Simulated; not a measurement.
# CB2TbNi2, r2SCAN: a self-consistent calculation at fixed positions

Program: an electronic-structure code (development build), plane waves with its own PAW datasets. The cell is a slab in vacuum. It was generated, and needn't be a real material.

## Input

Lengths are in Å, energies in eV and positions fractional. Keys for the starting density, mixing and convergence are left out.

```yaml
crystal:
  lattice:
    - [3.545805, 0.0, 0.0]
    - [-0.042865, -3.463998, 0.0]
    - [0.0, 0.0, 20.71442959]
  atoms:
    - { symbol: C, position: [0.077221, 0.08868, 0.41034198] }
    - { symbol: B, position: [0.557824, 0.556811, 0.58965802] }
    - { symbol: B, position: [0.059087, 0.0618, 0.48141226] }
    - { symbol: Tb, position: [0.576185, 0.581213, 0.41156657], spin: 6.0 }
    - { symbol: Ni, position: [0.565973, 0.040534, 0.53644963], spin: 2.0 }
    - { symbol: Ni, position: [0.092353, 0.556728, 0.53375144], spin: 2.0 }
kpoints:
  mp_grid: { grid: [5, 5, 1], shift: [0.5, 0.0, 0.0] }
magnetization:
  spin_polarized: true
scf:
  occupations: { method: fermi_dirac, width: 0.0511 }
hamiltonian:
  pseudopotentials: { kind: paw }
  xc: r2scan
efield:
  axis: 3
  dipole_correction: true
  amplitude: -0.262
basis:
  ecutwfc: 500
```

## Result

- Free energy: -22211.6437 eV per cell, -3701.9406 eV per atom (its zero depends on the PAW datasets)
- Energy extrapolated to zero smearing: -22211.6343 eV per cell
- Valence electrons: 65
- k-points at the start of the run: 13
- Spin: collinear
- Total spin moment of the cell: about 6.5 μB

Electrons near each atom are the smooth valence density's integral over a sphere (radii in Å: C 1.06, B 1.15, Tb 1.40, Ni 1.38). The spheres may overlap, only waves up to 11 Å⁻¹ are summed, and the values aren't ionic charges. The spin moments are the program's own, from other spheres that don't overlap.

| Atom | Electrons | Spin moment, μB |
|---|---|---|
| C 1 | 3.99 | -0.01 |
| B 2 | 2.55 | 0.11 |
| B 3 | 3.47 | 0.00 |
| Tb 4 | 16.80 | 5.95 |
| Ni 5 | 18.19 | 0.10 |
| Ni 6 | 18.20 | 0.08 |

Long-wave Fourier components of the smooth valence density, as its integral over the cell times exp(-iG·r), in electrons:

| h k l | d, Å | Re | Im |
|---|---|---|---|
| 0 0 1 | 20.714 | -59.6 | -2.88 |
| 0 0 2 | 10.357 | 45.3 | 2.74 |
| 0 0 3 | 6.905 | -26.8 | 1.95 |
| 0 0 4 | 5.179 | 9.61 | -10.6 |
| 0 0 5 | 4.143 | 2.56 | 20.9 |
| 1 0 0 | 3.546 | -9.81 | 2.32 |
| 1 0 1 | 3.495 | 10.5 | 1.52 |
| 1 0 -1 | 3.495 | 5.87 | -4.72 |
| 0 1 0 | 3.464 | -8.01 | 5.97 |
| 0 0 6 | 3.452 | -8.49 | -29.7 |
| 0 1 1 | 3.417 | 8.40 | -1.32 |
| 0 1 -1 | 3.417 | 4.77 | -9.03 |
| 1 0 2 | 3.354 | -7.95 | -5.45 |
| 1 0 -2 | 3.354 | 0.07 | 4.85 |

This state isn't known to be the ground state. An open f shell has many self-consistent states, and a run often ends in a higher one.
